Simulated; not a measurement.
# V2N6Ca6, a composed functional: a self-consistent calculation at fixed positions

Program: an electronic-structure code (development build), plane waves with its own PAW datasets. The cell matches entry 1005013 of the Crystallography Open Database, at 1.039 times its volume per atom.

## Input

Lengths are in Å, energies in eV and positions fractional. Keys for the starting density, mixing and convergence are left out.

```yaml
crystal:
  lattice:
    - [4.326815, 5.256594, 0.0]
    - [4.326815, -5.256594, 0.0]
    - [0.0, 0.0, -5.128978]
  atoms:
    - { symbol: V, position: [0.3028, 0.6972, 0.75] }
    - { symbol: V, position: [0.6972, 0.3028, 0.25] }
    - { symbol: "N", position: [0.127, 0.873, 0.75] }
    - { symbol: "N", position: [0.873, 0.127, 0.25] }
    - { symbol: "N", position: [0.1826, 0.4332, 0.75] }
    - { symbol: "N", position: [0.8174, 0.5668, 0.25] }
    - { symbol: "N", position: [0.4332, 0.1826, 0.25] }
    - { symbol: "N", position: [0.5668, 0.8174, 0.75] }
    - { symbol: Ca, position: [0.1085, 0.8915, 0.25] }
    - { symbol: Ca, position: [0.8915, 0.1085, 0.75] }
    - { symbol: Ca, position: [0.598, 0.8298, 0.25] }
    - { symbol: Ca, position: [0.402, 0.1702, 0.75] }
    - { symbol: Ca, position: [0.8298, 0.598, 0.75] }
    - { symbol: Ca, position: [0.1702, 0.402, 0.25] }
kpoints:
  mp_grid: { grid: [3, 3, 4], shift: [0.0, 0.0, 0.5] }
magnetization:
  spin_polarized: false
scf:
  occupations: { method: fermi_dirac }
  lower_state_search: "off"
hamiltonian:
  pseudopotentials: { kind: paw }
  xc: { exchange: r2scan, correlation: pbesol }
basis:
  ecutwfc: 500
```

## Result

- Free energy: -19125.6279 eV per cell, -1366.1163 eV per atom (its zero depends on the PAW datasets)
- Energy extrapolated to zero smearing: -19125.6276 eV per cell
- Valence electrons: 116
- k-points at the start of the run: 8
- Spin: not polarised

Electrons near each atom are the smooth valence density's integral over a sphere (radii in Å: V 1.40, N 1.02, Ca 1.40). The spheres may overlap, only waves up to 11 Å⁻¹ are summed, and the values aren't ionic charges.

| Atom | Electrons |
|---|---|
| V 1 | 13.28 |
| V 2 | 13.28 |
| N 3 | 4.92 |
| N 4 | 4.92 |
| N 5 | 4.86 |
| N 6 | 4.86 |
| N 7 | 4.86 |
| N 8 | 4.86 |
| Ca 9 | 8.49 |
| Ca 10 | 8.49 |
| Ca 11 | 8.49 |
| Ca 12 | 8.49 |
| Ca 13 | 8.49 |
| Ca 14 | 8.49 |

Long-wave Fourier components of the smooth valence density, as its integral over the cell times exp(-iG·r), in electrons:

| h k l | d, Å | Re | Im |
|---|---|---|---|
| 0 1 0 | 6.681 | 1.79 | 0.00 |
| 1 0 0 | 6.681 | 1.79 | 0.00 |
| 1 -1 0 | 5.257 | -10.8 | 0.00 |
| 1 1 0 | 4.327 | 4.52 | 0.00 |
| 0 1 1 | 4.068 | -16.2 | 0.00 |
| 0 1 -1 | 4.068 | 16.2 | 0.00 |
| 1 0 1 | 4.068 | 16.2 | 0.00 |
| 1 0 -1 | 4.068 | -16.2 | 0.00 |
| 1 -1 1 | 3.671 | -6.45 | 0.00 |
| 1 -1 -1 | 3.671 | 6.45 | 0.00 |
| 0 2 0 | 3.341 | -14.2 | 0.00 |
| 2 0 0 | 3.341 | -14.2 | 0.00 |
| 1 -2 0 | 3.248 | 10.6 | 0.00 |
| 2 -1 0 | 3.248 | 10.6 | 0.00 |

This state isn't known to be the ground state.
